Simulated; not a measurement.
# SbBa2O6Se, a composed functional: a self-consistent calculation at fixed positions

Program: an electronic-structure code (development build), plane waves with its own PAW datasets. The cell is a known structure type with other elements put in, then strained and with its atoms displaced. It was generated, and needn't be a real material.

## Input

Lengths are in Å, energies in eV and positions fractional. Keys for the starting density, mixing and convergence are left out.

```yaml
crystal:
  lattice:
    - [-0.017482, 4.206107, 4.207538]
    - [4.197054, -0.017245, 4.2073]
    - [4.208768, 4.217583, -0.028959]
  atoms:
    - { symbol: Sb, position: [0.000413, 0.027864, 0.976125] }
    - { symbol: Ba, position: [0.288951, 0.21561, 0.266732] }
    - { symbol: Ba, position: [0.7138, 0.809822, 0.752155] }
    - { symbol: O, position: [0.764432, 0.20313, 0.225474] }
    - { symbol: O, position: [0.211626, 0.721145, 0.281077] }
    - { symbol: O, position: [0.215317, 0.754338, 0.770519] }
    - { symbol: O, position: [0.751298, 0.215839, 0.811743] }
    - { symbol: O, position: [0.274999, 0.207263, 0.74534] }
    - { symbol: O, position: [0.679592, 0.781285, 0.242917] }
    - { symbol: Se, position: [0.539616, 0.479834, 0.453706] }
kpoints:
  mp_grid: { grid: [2, 2, 2], shift: [0, 0, 0] }
magnetization:
  spin_polarized: false
scf:
  occupations: { method: fermi_dirac }
hamiltonian:
  pseudopotentials: { kind: paw }
  xc: { exchange: pbesol, correlation: pbesol, exx: { coeff: 0.421 } }
basis:
  ecutwfc: 420
```

## Result

The hybrid ran on the mesh above. Its free energy and density were then corrected to a 4×4×4 mesh, by adding the change that a PBEsol run showed between the two meshes.

- Free energy: -27101.2143 eV per cell, -2710.1214 eV per atom (its zero depends on the PAW datasets)
- Valence electrons: 87
- k-points at the start of the run: 8
- Spin: not polarised

Electrons near each atom are the smooth valence density's integral over a sphere (radii in Å: Sb 1.40, Ba 1.40, O 0.95, Se 1.40). The spheres may overlap, only waves up to 11 Å⁻¹ are summed, and the values aren't ionic charges.

| Atom | Electrons |
|---|---|
| Sb 1 | 14.36 |
| Ba 2 | 7.37 |
| Ba 3 | 7.36 |
| O 4 | 5.84 |
| O 5 | 5.59 |
| O 6 | 5.64 |
| O 7 | 5.87 |
| O 8 | 5.77 |
| O 9 | 5.68 |
| Se 10 | 14.82 |

Long-wave Fourier components of the smooth valence density, as its integral over the cell times exp(-iG·r), in electrons:

| h k l | d, Å | Re | Im |
|---|---|---|---|
| 0 0 1 | 4.891 | 0.88 | -2.10 |
| 1 0 0 | 4.873 | -4.36 | 2.90 |
| 0 1 0 | 4.872 | 6.44 | -3.57 |
| 1 1 1 | 4.846 | 1.39 | -2.19 |
| 1 1 0 | 4.222 | 22.2 | 1.09 |
| 1 0 1 | 4.220 | 23.0 | 7.23 |
| 0 1 1 | 4.212 | 22.5 | 4.61 |
| 0 1 -1 | 2.995 | 17.3 | -7.76 |
| 1 0 -1 | 2.992 | 15.3 | -4.17 |
| 1 -1 0 | 2.983 | 14.3 | 0.14 |
| 1 1 2 | 2.979 | 16.5 | 6.98 |
| 2 1 1 | 2.975 | 18.0 | -3.85 |
| 1 2 1 | 2.971 | 16.7 | -3.33 |
| 1 1 -1 | 2.554 | 0.50 | 1.54 |

This state isn't known to be the ground state.
